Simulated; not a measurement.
# Au2Cl8Tl2, r2SCAN: a self-consistent calculation at fixed positions

Program: an electronic-structure code (development build), plane waves with its own PAW datasets. The cell is a crystal's, with a point defect. It was generated, and needn't be a real material.

## Input

Lengths are in Å, energies in eV and positions fractional. Keys for the starting density, mixing and convergence are left out.

```yaml
crystal:
  lattice:
    - [-0.016284, 5.742137, 0.037315]
    - [6.077374, -2.888258, -0.279081]
    - [2.402283, -0.066309, -9.618641]
  atoms:
    - { symbol: Au, position: [0.028591, 0.516823, 0.514504] }
    - { symbol: Cl, position: [0.507876, 0.527312, 0.980115] }
    - { symbol: Tl, position: [0.181372, 0.95505, 0.752018] }
    - { symbol: Tl, position: [0.760117, 0.995329, 0.274375] }
    - { symbol: Au, position: [0.786867, 0.09389, 0.607177] }
    - { symbol: Cl, position: [0.694553, 0.809722, 0.944169] }
    - { symbol: Cl, position: [0.227783, 0.897175, 0.398683] }
    - { symbol: Cl, position: [0.313484, 0.123807, 0.074375] }
    - { symbol: Cl, position: [0.706276, 0.523788, 0.63243] }
    - { symbol: Cl, position: [0.129093, 0.458817, 0.842672] }
    - { symbol: Cl, position: [0.325981, 0.496154, 0.336313] }
    - { symbol: Cl, position: [0.803246, 0.524795, 0.158194] }
kpoints:
  mp_grid: { grid: [4, 3, 2], shift: [0.0, 0.5, 0.5] }
magnetization:
  spin_polarized: false
scf:
  occupations: { method: fermi_dirac, width: 0.0141 }
  lower_state_search: "off"
hamiltonian:
  pseudopotentials: { kind: paw }
  xc: r2scan
basis:
  ecutwfc: 500
```

## Result

- Free energy: -57912.3330 eV per cell, -4826.0278 eV per atom (its zero depends on the PAW datasets)
- Energy extrapolated to zero smearing: -57912.3330 eV per cell
- Valence electrons: 120
- k-points at the start of the run: 12
- Spin: not polarised

Electrons near each atom are the smooth valence density's integral over a sphere (radii in Å: Au 1.40, Cl 1.28, Tl 1.40). The spheres may overlap, only waves up to 11 Å⁻¹ are summed, and the values aren't ionic charges.

| Atom | Electrons |
|---|---|
| Au 1 | 17.99 |
| Cl 2 | 6.88 |
| Tl 3 | 11.12 |
| Tl 4 | 11.11 |
| Au 5 | 17.78 |
| Cl 6 | 6.88 |
| Cl 7 | 6.27 |
| Cl 8 | 6.20 |
| Cl 9 | 6.25 |
| Cl 10 | 6.09 |
| Cl 11 | 6.11 |
| Cl 12 | 6.10 |

Long-wave Fourier components of the smooth valence density, as the integral over the cell of the density times exp(-iG·r), in electrons:

| h k l | d, Å | Re | Im |
|---|---|---|---|
| 0 0 1 | 9.506 | -21.2 | 8.24 |
| 0 1 0 | 5.825 | 0.59 | 1.40 |
| 0 1 1 | 5.746 | 3.66 | 6.98 |
| 1 -1 0 | 5.155 | -8.94 | 9.48 |
| 1 0 0 | 5.146 | 17.2 | 9.77 |
| 1 -1 -1 | 4.816 | 24.1 | -6.87 |
| 1 0 1 | 4.758 | -20.0 | 2.55 |
| 0 0 2 | 4.753 | 5.94 | -9.88 |
| 0 1 -1 | 4.438 | -1.20 | 0.91 |
| 0 1 2 | 4.334 | -36.6 | -4.90 |
| 1 0 -1 | 4.324 | -22.5 | -14.8 |
| 1 -1 1 | 4.292 | 28.5 | -13.5 |
| 1 -1 -2 | 3.760 | -3.12 | -4.15 |
| 1 0 2 | 3.709 | 25.9 | -3.76 |

This state isn't known to be the ground state.
